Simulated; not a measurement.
# Si2Te4, a composed functional: a self-consistent calculation at fixed positions

Program: an electronic-structure code (development build), plane waves with its own PAW datasets. The cell is a known structure type with other elements put in, at an estimated volume, with no exact symmetry. It was generated, and needn't be a real material.

## Input

Lengths are in Å, energies in eV and positions fractional. Keys for the starting density, mixing and convergence are left out.

```yaml
crystal:
  lattice:
    - [-3.64904458, 3.60911697, 3.09211717]
    - [3.62786212, -3.61297252, 3.07178025]
    - [3.63255819, 3.59648613, -3.09664273]
  atoms:
    - { symbol: Si, position: [0.223921, 0.218853, 0.008416] }
    - { symbol: Si, position: [0.732974, 0.785338, 0.021312] }
    - { symbol: Te, position: [0.633492, 0.151102, 0.786482] }
    - { symbol: Te, position: [0.112613, 0.291471, 0.451277] }
    - { symbol: Te, position: [0.365955, 0.889358, 0.204668] }
    - { symbol: Te, position: [0.832737, 0.657814, 0.514989] }
kpoints:
  mp_grid: { grid: [4, 4, 4], shift: [0.0, 0.0, 0.5] }
magnetization:
  spin_polarized: false
scf:
  occupations: { method: fermi_dirac }
  lower_state_search: "off"
hamiltonian:
  pseudopotentials: { kind: paw }
  xc: { exchange: { pbe: 0.13, b88: 0.87 }, correlation: lda }
basis:
  ecutwfc: 420
```

## Result

- Free energy: -29532.6996 eV per cell, -4922.1166 eV per atom (its zero depends on the PAW datasets)
- Energy extrapolated to zero smearing: -29532.6412 eV per cell
- Valence electrons: 72
- k-points at the start of the run: 32
- Spin: not polarised

Electrons near each atom are the smooth valence density's integral over a sphere (radii in Å: Si 1.40, Te 1.40). The spheres may overlap, only waves up to 11 Å⁻¹ are summed, and the values aren't ionic charges.

| Atom | Electrons |
|---|---|
| Si 1 | 2.88 |
| Si 2 | 2.92 |
| Te 3 | 14.02 |
| Te 4 | 14.07 |
| Te 5 | 14.05 |
| Te 6 | 14.01 |

Long-wave Fourier components of the smooth valence density, as its integral over the cell times exp(-iG·r), in electrons:

| h k l | d, Å | Re | Im |
|---|---|---|---|
| 1 -1 0 | 5.126 | -9.31 | -2.47 |
| 0 0 1 | 5.103 | -13.7 | -2.95 |
| 1 0 -1 | 4.715 | 1.94 | -1.13 |
| 0 1 -1 | 4.687 | 2.04 | 2.87 |
| 0 1 0 | 4.683 | 7.72 | -3.78 |
| 1 0 0 | 4.681 | -0.81 | 2.73 |
| 1 -1 -1 | 3.630 | -15.4 | 1.50 |
| 1 -1 1 | 3.603 | -8.18 | -1.40 |
| 1 1 -1 | 3.082 | 35.1 | 0.93 |
| 2 -1 -1 | 2.880 | -28.6 | -2.57 |
| 1 0 -2 | 2.873 | 22.3 | -1.19 |
| 1 -2 0 | 2.867 | -29.3 | -0.37 |
| 2 -1 0 | 2.865 | 28.6 | 4.70 |
| 1 -2 1 | 2.861 | 27.4 | 1.92 |

This state isn't known to be the ground state.
